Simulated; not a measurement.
# Ir4Th2, PBE with spin-orbit coupling: a self-consistent calculation at fixed positions

Program: an electronic-structure code (development build), plane waves with its own PAW datasets. The cell is a known structure type with other elements put in, at an estimated volume. It was generated, and needn't be a real material.

## Input

Lengths are in Å, energies in eV and positions fractional. Keys for the starting density, mixing and convergence are left out.

```yaml
crystal:
  lattice:
    - [5.378065, 0.0, 0.0]
    - [-2.689032, 4.657541, 0.0]
    - [0.0, -3.105024, 4.409516]
  atoms:
    - { symbol: Ir, position: [0.5, 0.0, 0.0], spin: 1, spin_axis: [0.0, -0.57575, 0.81763] }
    - { symbol: Ir, position: [0.0, 0.5, 0.0], spin: 1, spin_axis: [0.0, -0.57575, 0.81763] }
    - { symbol: Ir, position: [0.5, 0.5, 0.0], spin: 1, spin_axis: [0.0, -0.57575, 0.81763] }
    - { symbol: Ir, position: [0.5, 0.0, 0.5], spin: 1, spin_axis: [0.0, -0.57575, 0.81763] }
    - { symbol: Th, position: [0.125, 0.25, 0.375] }
    - { symbol: Th, position: [0.875, 0.75, 0.625] }
kpoints:
  mp_grid: { grid: [4, 5, 4], shift: [0.5, 0.0, 0.5] }
magnetization:
  noncollinear: true
  spin_orbit: true
scf:
  occupations: { method: cold, width: 0.0192 }
hamiltonian:
  pseudopotentials: { kind: paw_fr }
  xc: pbe
basis:
  ecutwfc: 420
```

## Result

- Free energy: -74487.4620 eV per cell, -12414.5770 eV per atom (its zero depends on the PAW datasets)
- Energy extrapolated to zero smearing: -74487.4619 eV per cell
- Valence electrons: 92
- k-points at the start of the run: 40
- Spin: spinor wavefunctions, with every site's spin moment under 0.01 μB

Electrons near each atom are the smooth valence density's integral over a sphere (radii in Å: Ir 1.40, Th 1.40). The spheres may overlap, only waves up to 11 Å⁻¹ are summed, and the values aren't ionic charges.

| Atom | Electrons |
|---|---|
| Ir 1 | 16.19 |
| Ir 2 | 16.19 |
| Ir 3 | 16.19 |
| Ir 4 | 16.19 |
| Th 5 | 8.71 |
| Th 6 | 8.71 |

Long-wave Fourier components of the smooth valence density, as its integral over the cell times exp(-iG·r), in electrons:

| h k l | d, Å | Re | Im |
|---|---|---|---|
| 0 0 1 | 4.410 | 16.5 | 0.00 |
| 1 -1 0 | 4.393 | -16.5 | 0.00 |
| 1 0 0 | 4.393 | -16.5 | 0.00 |
| 0 1 -1 | 4.393 | -16.5 | 0.00 |
| 1 -1 -1 | 2.696 | -5.85 | 0.00 |
| 1 0 1 | 2.696 | -5.85 | 0.00 |
| 0 1 -2 | 2.696 | -5.84 | 0.00 |
| 1 -2 1 | 2.689 | 5.80 | 0.00 |
| 1 1 -1 | 2.689 | 5.80 | 0.00 |
| 2 -1 0 | 2.689 | 5.80 | 0.00 |
| 0 1 1 | 2.300 | -17.0 | 0.00 |
| 1 0 -2 | 2.300 | -17.0 | 0.00 |
| 1 -1 2 | 2.300 | -17.0 | 0.00 |
| 1 -2 0 | 2.296 | -17.0 | 0.00 |

This state isn't known to be the ground state.
